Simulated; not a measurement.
# Pd4As2La4, a composed functional: a self-consistent calculation at fixed positions

Program: an electronic-structure code (development build), plane waves with its own PAW datasets. The cell is disordered. It was generated, and needn't be a real material.

## Input

Lengths are in Å, energies in eV and positions fractional. Keys for the starting density, mixing and convergence are left out.

```yaml
crystal:
  lattice:
    - [5.481384, 0.896248, -0.142647]
    - [-0.826797, 6.738673, 1.263019]
    - [-0.598546, -0.696719, 6.852953]
  atoms:
    - { symbol: Pd, position: [0.544836, 0.180892, 0.889426] }
    - { symbol: Pd, position: [0.870977, 0.899888, 0.849043] }
    - { symbol: Pd, position: [0.031227, 0.470635, 0.918647] }
    - { symbol: Pd, position: [0.897801, 0.238998, 0.24151] }
    - { symbol: As, position: [0.001316, 0.194577, 0.643635] }
    - { symbol: As, position: [0.647213, 0.538065, 0.071931] }
    - { symbol: La, position: [0.357192, 0.7644, 0.730924] }
    - { symbol: La, position: [0.430239, 0.186133, 0.430816] }
    - { symbol: La, position: [0.81391, 0.590714, 0.486588] }
    - { symbol: La, position: [0.260884, 0.765431, 0.218203] }
kpoints:
  mp_grid: { grid: [3, 3, 3], shift: [0.5, 0.5, 0.0] }
magnetization:
  spin_polarized: false
scf:
  occupations: { method: fermi_dirac, width: 0.0433 }
  lower_state_search: "off"
hamiltonian:
  pseudopotentials: { kind: paw }
  xc: { exchange: { b88: 0.64, rpw86: 0.36 }, correlation: pbesol }
basis:
  ecutwfc: 420
```

## Result

- Free energy: -62990.0591 eV per cell, -6299.0059 eV per atom (its zero depends on the PAW datasets)
- Energy extrapolated to zero smearing: -62990.0319 eV per cell
- Valence electrons: 146
- k-points at the start of the run: 14
- Spin: not polarised

Electrons near each atom are the smooth valence density's integral over a sphere (radii in Å: Pd 1.40, As 1.40, La 1.40). The spheres may overlap, only waves up to 11 Å⁻¹ are summed, and the values aren't ionic charges.

| Atom | Electrons |
|---|---|
| Pd 1 | 17.09 |
| Pd 2 | 17.25 |
| Pd 3 | 17.22 |
| Pd 4 | 17.26 |
| As 5 | 14.06 |
| As 6 | 14.17 |
| La 7 | 8.32 |
| La 8 | 8.24 |
| La 9 | 8.33 |
| La 10 | 8.29 |

Long-wave Fourier components of the smooth valence density, as its integral over the cell times exp(-iG·r), in electrons:

| h k l | d, Å | Re | Im |
|---|---|---|---|
| 0 1 0 | 6.868 | -5.81 | -20.3 |
| 0 0 1 | 6.825 | 25.4 | 16.1 |
| 1 0 0 | 5.505 | 19.5 | 22.4 |
| 0 1 1 | 5.099 | -15.3 | 18.3 |
| 0 1 -1 | 4.619 | -7.07 | -9.52 |
| 1 0 -1 | 4.588 | -4.17 | 5.95 |
| 1 1 0 | 4.397 | 4.48 | -9.77 |
| 1 -1 0 | 4.200 | -13.1 | 3.79 |
| 1 0 1 | 4.034 | -1.49 | 17.7 |
| 1 -1 -1 | 3.864 | -2.61 | -10.7 |
| 1 1 -1 | 3.768 | 20.5 | 28.8 |
| 1 1 1 | 3.629 | -23.1 | 1.40 |
| 0 2 0 | 3.434 | -14.8 | -13.1 |
| 0 0 2 | 3.412 | -4.72 | 16.7 |

This state isn't known to be the ground state.
